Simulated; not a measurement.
# Nd2Ru5Ga9, PBE: a self-consistent calculation at fixed positions

Program: an electronic-structure code (development build), plane waves with its own PAW datasets. The cell is a known structure type with other elements put in, then strained and with its atoms displaced. It was generated, and needn't be a real material.

## Input

Lengths are in Å, energies in eV and positions fractional. Keys for the starting density, mixing and convergence are left out.

```yaml
crystal:
  lattice:
    - [0.012504, 6.161661, -0.056712]
    - [6.150288, 0.012504, 0.022571]
    - [3.05664, 3.149283, -6.586356]
  atoms:
    - { symbol: Nd, position: [0.479955, 0.999994, 0.017166] }
    - { symbol: Nd, position: [0.98627, 0.486144, 0.020107] }
    - { symbol: Ru, position: [0.15679, 0.163955, 0.629083] }
    - { symbol: Ru, position: [0.78047, 0.803399, 0.392976] }
    - { symbol: Ru, position: [0.777466, 0.225659, 0.514409] }
    - { symbol: Ru, position: [0.256349, 0.75154, 0.484502] }
    - { symbol: Ru, position: [0.506936, 0.514086, 0.985348] }
    - { symbol: Ga, position: [0.466334, 0.435759, 0.700138] }
    - { symbol: Ga, position: [0.434011, 0.857107, 0.702773] }
    - { symbol: Ga, position: [0.903468, 0.865036, 0.683563] }
    - { symbol: Ga, position: [0.876749, 0.472793, 0.693338] }
    - { symbol: Ga, position: [0.562808, 0.10681, 0.330648] }
    - { symbol: Ga, position: [0.535252, 0.552105, 0.279106] }
    - { symbol: Ga, position: [0.124369, 0.540064, 0.355924] }
    - { symbol: Ga, position: [0.133244, 0.190111, 0.292985] }
    - { symbol: Ga, position: [0.012147, 0.988525, 0.998181] }
kpoints:
  mp_grid: { grid: [3, 3, 3], shift: [0.5, 0.5, 0.5] }
magnetization:
  spin_polarized: false
scf:
  occupations: { method: fermi_dirac }
  lower_state_search: "off"
hamiltonian:
  pseudopotentials: { kind: paw }
  xc: pbe
basis:
  ecutwfc: 420
```

## Result

- Free energy: -78102.6377 eV per cell, -4881.4149 eV per atom (its zero depends on the PAW datasets)
- Energy extrapolated to zero smearing: -78102.0388 eV per cell
- Valence electrons: 225
- k-points at the start of the run: 14
- Spin: not polarised

Electrons near each atom are the smooth valence density's integral over a sphere (radii in Å: Nd 1.40, Ru 1.40, Ga 1.40). The spheres may overlap, only waves up to 11 Å⁻¹ are summed, and the values aren't ionic charges.

| Atom | Electrons |
|---|---|
| Nd 1 | 11.68 |
| Nd 2 | 11.70 |
| Ru 3 | 15.45 |
| Ru 4 | 15.25 |
| Ru 5 | 15.55 |
| Ru 6 | 15.57 |
| Ru 7 | 15.30 |
| Ga 8 | 12.37 |
| Ga 9 | 12.45 |
| Ga 10 | 12.90 |
| Ga 11 | 12.70 |
| Ga 12 | 12.63 |
| Ga 13 | 12.47 |
| Ga 14 | 12.97 |
| Ga 15 | 12.68 |
| Ga 16 | 12.14 |

Long-wave Fourier components of the smooth valence density, as its integral over the cell times exp(-iG·r), in electrons:

| h k l | d, Å | Re | Im |
|---|---|---|---|
| 0 0 1 | 6.568 | -34.7 | 1.86 |
| 1 0 1 | 5.618 | -12.4 | 2.97 |
| 0 1 0 | 5.586 | -4.31 | 2.31 |
| 0 1 1 | 5.554 | -9.45 | 0.94 |
| 1 0 0 | 5.538 | -0.27 | -0.99 |
| 1 1 1 | 4.362 | 12.0 | 4.04 |
| 1 -1 0 | 4.343 | 8.48 | 6.21 |
| 1 -1 1 | 3.654 | 25.8 | -5.50 |
| 1 1 2 | 3.647 | -0.79 | -1.36 |
| 1 1 0 | 3.620 | 8.22 | -8.19 |
| 1 0 2 | 3.601 | 7.39 | -5.53 |
| 1 -1 -1 | 3.593 | 3.63 | -11.1 |
| 0 1 -1 | 3.580 | -2.46 | -2.76 |
| 0 1 2 | 3.554 | -1.02 | -0.21 |

This state isn't known to be the ground state.
